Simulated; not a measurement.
# F8Ni2Ba2, PBE: a self-consistent calculation at fixed positions

Program: an electronic-structure code (development build), plane waves with its own PAW datasets. The cell is a slab in vacuum. It was generated, and needn't be a real material.

## Input

Lengths are in Å, energies in eV and positions fractional. Keys for the starting density, mixing and convergence are left out.

```yaml
crystal:
  lattice:
    - [9.781869, 0.0, 0.0]
    - [-0.922013, 4.104398, 0.0]
    - [0.0, 0.0, 13.665695]
  atoms:
    - { symbol: F, position: [0.085508, 0.563677, 0.036363] }
    - { symbol: F, position: [0.243414, 0.635394, 0.253717] }
    - { symbol: Ni, position: [0.308367, 0.647597, 0.107598] }
    - { symbol: Ni, position: [0.892885, 0.433273, 0.057832] }
    - { symbol: F, position: [0.288162, 0.132278, 0.100317] }
    - { symbol: F, position: [0.891796, 0.950911, 0.044258] }
    - { symbol: F, position: [0.504171, 0.764872, 0.149976] }
    - { symbol: F, position: [0.899108, 0.462825, 0.206566] }
    - { symbol: F, position: [0.763712, 0.904045, 0.315809] }
    - { symbol: F, position: [0.675107, 0.352854, 0.066516] }
    - { symbol: Ba, position: [0.596154, 0.288028, 0.268641] }
    - { symbol: Ba, position: [0.02868, 0.066314, 0.293774] }
kpoints:
  mp_grid: { grid: [2, 5, 1], shift: [0.5, 0.0, 0.0] }
magnetization:
  spin_polarized: false
scf:
  occupations: { method: fermi_dirac }
  lower_state_search: "off"
hamiltonian:
  pseudopotentials: { kind: paw }
  xc: pbe
basis:
  ecutwfc: 420
```

## Result

- Free energy: -30049.7383 eV per cell, -2504.1449 eV per atom (its zero depends on the PAW datasets)
- Energy extrapolated to zero smearing: -30049.5496 eV per cell
- Valence electrons: 112
- k-points at the start of the run: 5
- Spin: not polarised

Electrons near each atom are the smooth valence density's integral over a sphere (radii in Å: F 0.96, Ni 1.38, Ba 1.40). The spheres may overlap, only waves up to 11 Å⁻¹ are summed, and the values aren't ionic charges.

| Atom | Electrons |
|---|---|
| F 1 | 6.64 |
| F 2 | 6.65 |
| Ni 3 | 17.12 |
| Ni 4 | 17.39 |
| F 5 | 6.63 |
| F 6 | 6.61 |
| F 7 | 6.66 |
| F 8 | 6.68 |
| F 9 | 6.68 |
| F 10 | 6.60 |
| Ba 11 | 7.27 |
| Ba 12 | 7.29 |

Long-wave Fourier components of the smooth valence density, as its integral over the cell times exp(-iG·r), in electrons:

| h k l | d, Å | Re | Im |
|---|---|---|---|
| 0 0 1 | 13.666 | 55.7 | -71.5 |
| 1 0 0 | 9.544 | 14.7 | 2.60 |
| 1 0 1 | 7.825 | 9.61 | -6.17 |
| 1 0 -1 | 7.825 | 10.7 | 0.05 |
| 0 0 2 | 6.833 | 1.23 | -44.5 |
| 1 0 2 | 5.556 | -0.07 | 4.88 |
| 1 0 -2 | 5.556 | 23.4 | 0.84 |
| 2 0 0 | 4.772 | -10.2 | 22.5 |
| 0 0 3 | 4.555 | 11.8 | -28.0 |
| 2 0 1 | 4.505 | 6.57 | 30.2 |
| 2 0 -1 | 4.505 | -14.8 | 14.4 |
| 1 -1 0 | 4.112 | -25.9 | 10.3 |
| 1 0 3 | 4.111 | 15.8 | 14.2 |
| 1 0 -3 | 4.111 | 24.2 | 20.5 |

This state isn't known to be the ground state.
